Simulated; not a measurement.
# TmSnNi4, a composed functional: a self-consistent calculation at fixed positions

Program: an electronic-structure code (development build), plane waves with its own PAW datasets. The cell is a known structure type with other elements put in, then strained and with its atoms displaced. It was generated, and needn't be a real material.

## Input

Lengths are in Å, energies in eV and positions fractional. Keys for the starting density, mixing and convergence are left out.

```yaml
crystal:
  lattice:
    - [-0.036051, 3.451446, 3.329295]
    - [3.389605, -0.054914, 3.348158]
    - [3.333425, 3.414129, 0.001265]
  atoms:
    - { symbol: Tm, position: [0.754222, 0.765559, 0.726084] }
    - { symbol: Sn, position: [0.03855, 0.00861, 0.942227] }
    - { symbol: Ni, position: [0.41714, 0.404222, 0.393713] }
    - { symbol: Ni, position: [0.934693, 0.348154, 0.362807] }
    - { symbol: Ni, position: [0.423064, 0.314512, 0.839623] }
    - { symbol: Ni, position: [0.33088, 0.87163, 0.387308] }
kpoints:
  mp_grid: { grid: [5, 5, 5], shift: [0.0, 0.5, 0.5] }
magnetization:
  spin_polarized: false
scf:
  occupations: { method: fermi_dirac }
  lower_state_search: standard
hamiltonian:
  pseudopotentials: { kind: paw }
  xc: { exchange: r2scan, correlation: pbe }
basis:
  ecutwfc: 500
```

## Result

- Free energy: -42335.9076 eV per cell, -7055.9846 eV per atom (its zero depends on the PAW datasets)
- Energy extrapolated to zero smearing: -42335.7001 eV per cell
- Valence electrons: 109
- k-points at the start of the run: 63
- Spin: not polarised

Electrons near each atom are the smooth valence density's integral over a sphere (radii in Å: Tm 1.40, Sn 1.40, Ni 1.38). The spheres may overlap, only waves up to 11 Å⁻¹ are summed, and the values aren't ionic charges.

| Atom | Electrons |
|---|---|
| Tm 1 | 21.30 |
| Sn 2 | 12.53 |
| Ni 3 | 18.58 |
| Ni 4 | 18.18 |
| Ni 5 | 18.48 |
| Ni 6 | 18.41 |

Long-wave Fourier components of the smooth valence density, as its integral over the cell times exp(-iG·r), in electrons:

| h k l | d, Å | Re | Im |
|---|---|---|---|
| 0 1 0 | 3.965 | -5.09 | -6.56 |
| 1 0 0 | 3.936 | -9.99 | -6.16 |
| 1 1 1 | 3.882 | -21.9 | -4.92 |
| 0 0 1 | 3.880 | -18.7 | 3.38 |
| 1 0 1 | 3.459 | -10.8 | -1.67 |
| 0 1 1 | 3.379 | -0.12 | 3.35 |
| 1 1 0 | 3.338 | -1.71 | -1.04 |
| 1 -1 0 | 2.450 | 19.6 | -5.74 |
| 0 1 -1 | 2.408 | 19.3 | -8.76 |
| 2 1 1 | 2.396 | 23.9 | 19.3 |
| 1 1 2 | 2.385 | 23.3 | 7.71 |
| 1 2 1 | 2.382 | 20.7 | 12.4 |
| 1 0 -1 | 2.368 | 20.4 | 7.57 |
| 1 -1 1 | 2.094 | 20.6 | 22.6 |

This state isn't known to be the ground state.
